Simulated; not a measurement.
# Ba2Y2B2F8, r2SCAN: a self-consistent calculation at fixed positions

Program: an electronic-structure code (development build), plane waves with its own PAW datasets. The cell is a known structure type with other elements put in, at an estimated volume. It was generated, and needn't be a real material.

## Input

Lengths are in Å, energies in eV and positions fractional. Keys for the starting density, mixing and convergence are left out.

```yaml
crystal:
  lattice:
    - [5.195191, 0.0, 0.0]
    - [0.0, 9.292317, 0.0]
    - [0.0, 0.0, 4.704291]
  atoms:
    - { symbol: Ba, position: [0.0, 0.70204, 0.9777] }
    - { symbol: Ba, position: [0.5, 0.29796, 0.4777] }
    - { symbol: "Y", position: [0.5, 0.51853, 0.9849] }
    - { symbol: "Y", position: [0.0, 0.48147, 0.4849] }
    - { symbol: B, position: [0.5, 0.8673, 0.403] }
    - { symbol: B, position: [0.0, 0.1327, 0.903] }
    - { symbol: F, position: [0.5, 0.8561, 0.1041] }
    - { symbol: F, position: [0.0, 0.1439, 0.6041] }
    - { symbol: F, position: [0.2811, 0.7988, 0.468] }
    - { symbol: F, position: [0.2189, 0.2012, 0.968] }
    - { symbol: F, position: [0.7189, 0.7988, 0.468] }
    - { symbol: F, position: [0.7811, 0.2012, 0.968] }
    - { symbol: F, position: [0.5, 0.0085, 0.477] }
    - { symbol: F, position: [0.0, 0.9915, 0.977] }
kpoints:
  mp_grid: { grid: [4, 2, 4], shift: [0.0, 0.5, 0.0] }
magnetization:
  spin_polarized: false
scf:
  occupations: { method: fermi_dirac, width: 0.041 }
  lower_state_search: "off"
hamiltonian:
  pseudopotentials: { kind: paw }
  xc: r2scan
basis:
  ecutwfc: 500
```

## Result

- Free energy: -26446.3373 eV per cell, -1889.0241 eV per atom (its zero depends on the PAW datasets)
- Energy extrapolated to zero smearing: -26446.3287 eV per cell
- Valence electrons: 104
- k-points at the start of the run: 9
- Spin: not polarised

Electrons near each atom are the smooth valence density's integral over a sphere (radii in Å: Ba 1.40, Y 1.40, B 1.15, F 0.96). The spheres may overlap, only waves up to 11 Å⁻¹ are summed, and the values aren't ionic charges.

| Atom | Electrons |
|---|---|
| Ba 1 | 7.52 |
| Ba 2 | 7.52 |
| Y 3 | 9.07 |
| Y 4 | 9.07 |
| B 5 | 6.91 |
| B 6 | 6.91 |
| F 7 | 6.88 |
| F 8 | 6.88 |
| F 9 | 6.92 |
| F 10 | 6.92 |
| F 11 | 6.92 |
| F 12 | 6.92 |
| F 13 | 6.90 |
| F 14 | 6.90 |

Long-wave Fourier components of the smooth valence density, as its integral over the cell times exp(-iG·r), in electrons:

| h k l | d, Å | Re | Im |
|---|---|---|---|
| 0 1 0 | 9.292 | 8.76 | 0.00 |
| 0 2 0 | 4.646 | -5.61 | 0.00 |
| 1 1 0 | 4.535 | 0.00 | -7.23 |
| 1 -1 0 | 4.535 | 0.00 | 7.23 |
| 0 1 1 | 4.197 | 10.4 | -4.92 |
| 0 1 -1 | 4.197 | -10.4 | -4.92 |
| 1 0 1 | 3.487 | 5.70 | 11.4 |
| 1 0 -1 | 3.487 | 5.70 | -11.4 |
| 1 2 0 | 3.463 | 0.00 | -17.3 |
| 1 -2 0 | 3.463 | 0.00 | 17.3 |
| 0 2 1 | 3.306 | 11.6 | -11.9 |
| 0 2 -1 | 3.306 | -11.6 | -11.9 |
| 1 1 1 | 3.265 | 17.1 | 7.90 |
| 1 1 -1 | 3.265 | 17.1 | -7.90 |

This state isn't known to be the ground state.
